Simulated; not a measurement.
# PGa5, r2SCAN: a self-consistent calculation at fixed positions

Program: an electronic-structure code (development build), plane waves with its own PAW datasets. The cell is a known structure type with other elements put in, at an estimated volume. It was generated, and needn't be a real material.

## Input

Lengths are in Å, energies in eV and positions fractional. Keys for the starting density, mixing and convergence are left out.

```yaml
crystal:
  lattice:
    - [2.76461, 4.78844, 0.0]
    - [-2.76461, 4.78844, 0.0]
    - [0.0, 0.0, 4.329493]
  atoms:
    - { symbol: P, position: [0.0, 0.0, 0.0] }
    - { symbol: Ga, position: [0.5, 0.5, 0.5] }
    - { symbol: Ga, position: [0.5, 0.0, 0.5] }
    - { symbol: Ga, position: [0.0, 0.5, 0.5] }
    - { symbol: Ga, position: [0.3333, 0.3334, 0.0] }
    - { symbol: Ga, position: [0.6666, 0.6667, 0.0] }
kpoints:
  mp_grid: { grid: [4, 4, 4], shift: [0.0, 0.0, 0.5] }
magnetization:
  spin_polarized: false
scf:
  occupations: { method: cold, width: 0.0349 }
  lower_state_search: "off"
hamiltonian:
  pseudopotentials: { kind: paw }
  xc: r2scan
basis:
  ecutwfc: 500
```

## Result

- Free energy: -19707.4209 eV per cell, -3284.5701 eV per atom (its zero depends on the PAW datasets)
- Energy extrapolated to zero smearing: -19707.4202 eV per cell
- Valence electrons: 70
- k-points at the start of the run: 14
- Spin: not polarised

Electrons near each atom are the smooth valence density's integral over a sphere (radii in Å: P 1.39, Ga 1.40). The spheres may overlap, only waves up to 11 Å⁻¹ are summed, and the values aren't ionic charges.

| Atom | Electrons |
|---|---|
| P 1 | 3.97 |
| Ga 2 | 12.02 |
| Ga 3 | 12.02 |
| Ga 4 | 12.02 |
| Ga 5 | 12.05 |
| Ga 6 | 12.05 |

Long-wave Fourier components of the smooth valence density, as its integral over the cell times exp(-iG·r), in electrons:

| h k l | d, Å | Re | Im |
|---|---|---|---|
| 0 1 0 | 4.788 | -18.6 | 0.00 |
| 1 0 0 | 4.788 | -18.6 | 0.00 |
| 1 1 0 | 4.788 | -18.6 | 0.00 |
| 0 0 1 | 4.330 | -7.67 | 0.00 |
| 0 1 1 | 3.211 | 1.98 | 0.00 |
| 0 1 -1 | 3.211 | 1.98 | 0.00 |
| 1 0 1 | 3.211 | 1.98 | 0.00 |
| 1 0 -1 | 3.211 | 1.98 | 0.00 |
| 1 1 1 | 3.211 | 1.99 | 0.00 |
| 1 1 -1 | 3.211 | 1.99 | 0.00 |
| 1 -1 0 | 2.765 | 10.1 | 0.01 |
| 1 2 0 | 2.765 | 10.1 | -0.01 |
| 2 1 0 | 2.765 | 10.1 | 0.01 |
| 0 2 0 | 2.394 | 16.6 | 0.01 |

This state isn't known to be the ground state.
